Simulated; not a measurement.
# TaSe2, PBE +U: a self-consistent calculation at fixed positions

Program: an electronic-structure code (development build), plane waves with its own PAW datasets. The cell is a known structure type with other elements put in, at an estimated volume. It was generated, and needn't be a real material.

## Input

Lengths are in Å, energies in eV and positions fractional. Keys for the starting density, mixing and convergence are left out.

```yaml
crystal:
  lattice:
    - [3.533024, 0.0, 0.0]
    - [-1.766512, 3.059691, 0.0]
    - [0.0, 0.0, 5.995041]
  atoms:
    - { symbol: Ta, position: [0.0, 0.0, 0.0] }
    - { symbol: Se, position: [0.3333, 0.6667, 0.25] }
    - { symbol: Se, position: [0.6667, 0.3333, 0.75] }
kpoints:
  mp_grid: { grid: [6, 6, 3], shift: [0.0, 0.0, 0.0] }
magnetization:
  spin_polarized: false
scf:
  occupations: { method: fermi_dirac }
  lower_state_search: "off"
hamiltonian:
  pseudopotentials: { kind: paw }
  xc: pbe
  hubbard:
    projectors: all-electron-ortho-atomic
    sites: [{ species: Ta, l: d, u_eff: 4.28 }]
basis:
  ecutwfc: 420
```

## Result

- Free energy: -20867.4634 eV per cell, -6955.8211 eV per atom (its zero depends on the PAW datasets)
- Energy extrapolated to zero smearing: -20867.4418 eV per cell
- Valence electrons: 45
- k-points at the start of the run: 34
- Spin: not polarised

Electrons near each atom are the smooth valence density's integral over a sphere (radii in Å: Ta 1.40, Se 1.40). The spheres may overlap, only waves up to 11 Å⁻¹ are summed, and the values aren't ionic charges.

| Atom | Electrons |
|---|---|
| Ta 1 | 11.37 |
| Se 2 | 15.31 |
| Se 3 | 15.31 |

Eigenvalues of the Hubbard occupation matrices (for one spin):

- Ta 1 5d: 0.29 0.36 0.36 0.47 0.47

Long-wave Fourier components of the smooth valence density, as its integral over the cell times exp(-iG·r), in electrons:

| h k l | d, Å | Re | Im |
|---|---|---|---|
| 0 0 1 | 5.995 | 10.6 | 0.00 |
| 1 0 0 | 3.060 | -4.37 | 0.00 |
| 0 1 0 | 3.060 | -4.37 | 0.00 |
| 1 -1 0 | 3.060 | -4.38 | 0.00 |
| 0 0 2 | 2.998 | -15.3 | 0.00 |
| 1 0 1 | 2.725 | -11.9 | 0.00 |
| 1 0 -1 | 2.725 | 23.4 | 0.00 |
| 0 1 1 | 2.725 | 23.4 | 0.00 |
| 0 1 -1 | 2.725 | -11.9 | 0.00 |
| 1 -1 1 | 2.725 | 23.4 | 0.00 |
| 1 -1 -1 | 2.725 | -11.9 | 0.00 |
| 1 0 2 | 2.141 | 12.2 | 0.00 |
| 1 0 -2 | 2.141 | 12.3 | 0.00 |
| 0 1 2 | 2.141 | 12.3 | 0.00 |

This state isn't known to be the ground state.
